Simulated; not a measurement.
# Ir4Lu4Ge4, PBE: a self-consistent calculation at fixed positions

Program: an electronic-structure code (development build), plane waves with its own PAW datasets. The cell is strained, with displaced atoms. It was generated, and needn't be a real material.

## Input

Lengths are in Å, energies in eV and positions fractional. Keys for the starting density, mixing and convergence are left out.

```yaml
crystal:
  lattice:
    - [6.172315, 0.020557, -0.04593]
    - [0.012928, 4.266122, 0.149182]
    - [-0.051862, 0.267863, 7.508751]
  atoms:
    - { symbol: Ir, position: [0.342837, 0.253791, 0.437038] }
    - { symbol: Ir, position: [0.160614, 0.741501, 0.941019] }
    - { symbol: Ir, position: [0.831251, 0.256288, 0.061829] }
    - { symbol: Ir, position: [0.662329, 0.74752, 0.564003] }
    - { symbol: Lu, position: [0.992375, 0.247659, 0.690928] }
    - { symbol: Lu, position: [0.505904, 0.751146, 0.192931] }
    - { symbol: Lu, position: [0.493244, 0.244385, 0.814821] }
    - { symbol: Lu, position: [0.011724, 0.754536, 0.305915] }
    - { symbol: Ge, position: [0.214909, 0.236128, 0.107388] }
    - { symbol: Ge, position: [0.288529, 0.753013, 0.612321] }
    - { symbol: Ge, position: [0.713901, 0.23789, 0.394363] }
    - { symbol: Ge, position: [0.794798, 0.750742, 0.886108] }
kpoints:
  mp_grid: { grid: [3, 4, 3], shift: [0.5, 0.5, 0.5] }
magnetization:
  spin_polarized: false
scf:
  occupations: { method: fermi_dirac }
  lower_state_search: "off"
hamiltonian:
  pseudopotentials: { kind: paw }
  xc: pbe
basis:
  ecutwfc: 420
```

## Result

- Free energy: -123859.4920 eV per cell, -10321.6243 eV per atom (its zero depends on the PAW datasets)
- Energy extrapolated to zero smearing: -123859.4353 eV per cell
- Valence electrons: 224
- k-points at the start of the run: 18
- Spin: not polarised

Electrons near each atom are the smooth valence density's integral over a sphere (radii in Å: Ir 1.40, Lu 1.40, Ge 1.40). The spheres may overlap, only waves up to 11 Å⁻¹ are summed, and the values aren't ionic charges.

| Atom | Electrons |
|---|---|
| Ir 1 | 16.29 |
| Ir 2 | 16.34 |
| Ir 3 | 16.28 |
| Ir 4 | 16.30 |
| Lu 5 | 23.11 |
| Lu 6 | 23.13 |
| Lu 7 | 23.12 |
| Lu 8 | 23.11 |
| Ge 9 | 13.63 |
| Ge 10 | 13.60 |
| Ge 11 | 13.66 |
| Ge 12 | 13.71 |

Long-wave Fourier components of the smooth valence density, as its integral over the cell times exp(-iG·r), in electrons:

| h k l | d, Å | Re | Im |
|---|---|---|---|
| 0 0 1 | 7.494 | 0.99 | 0.08 |
| 1 0 0 | 6.172 | -0.45 | -0.19 |
| 1 0 -1 | 4.799 | 5.77 | -1.45 |
| 1 0 1 | 4.730 | 3.27 | 0.20 |
| 0 1 0 | 4.258 | 2.16 | 0.06 |
| 0 1 1 | 3.820 | 25.6 | -1.11 |
| 0 0 2 | 3.747 | -14.4 | 0.33 |
| 0 1 -1 | 3.595 | -26.3 | 0.30 |
| 1 1 0 | 3.517 | 0.96 | 1.14 |
| 1 -1 0 | 3.493 | -1.53 | -1.35 |
| 1 -1 -1 | 3.250 | -2.70 | -2.90 |
| 1 1 1 | 3.247 | 1.70 | -0.85 |
| 1 0 -2 | 3.224 | 9.23 | 1.39 |
| 1 0 2 | 3.182 | -11.7 | -0.54 |

This state isn't known to be the ground state.
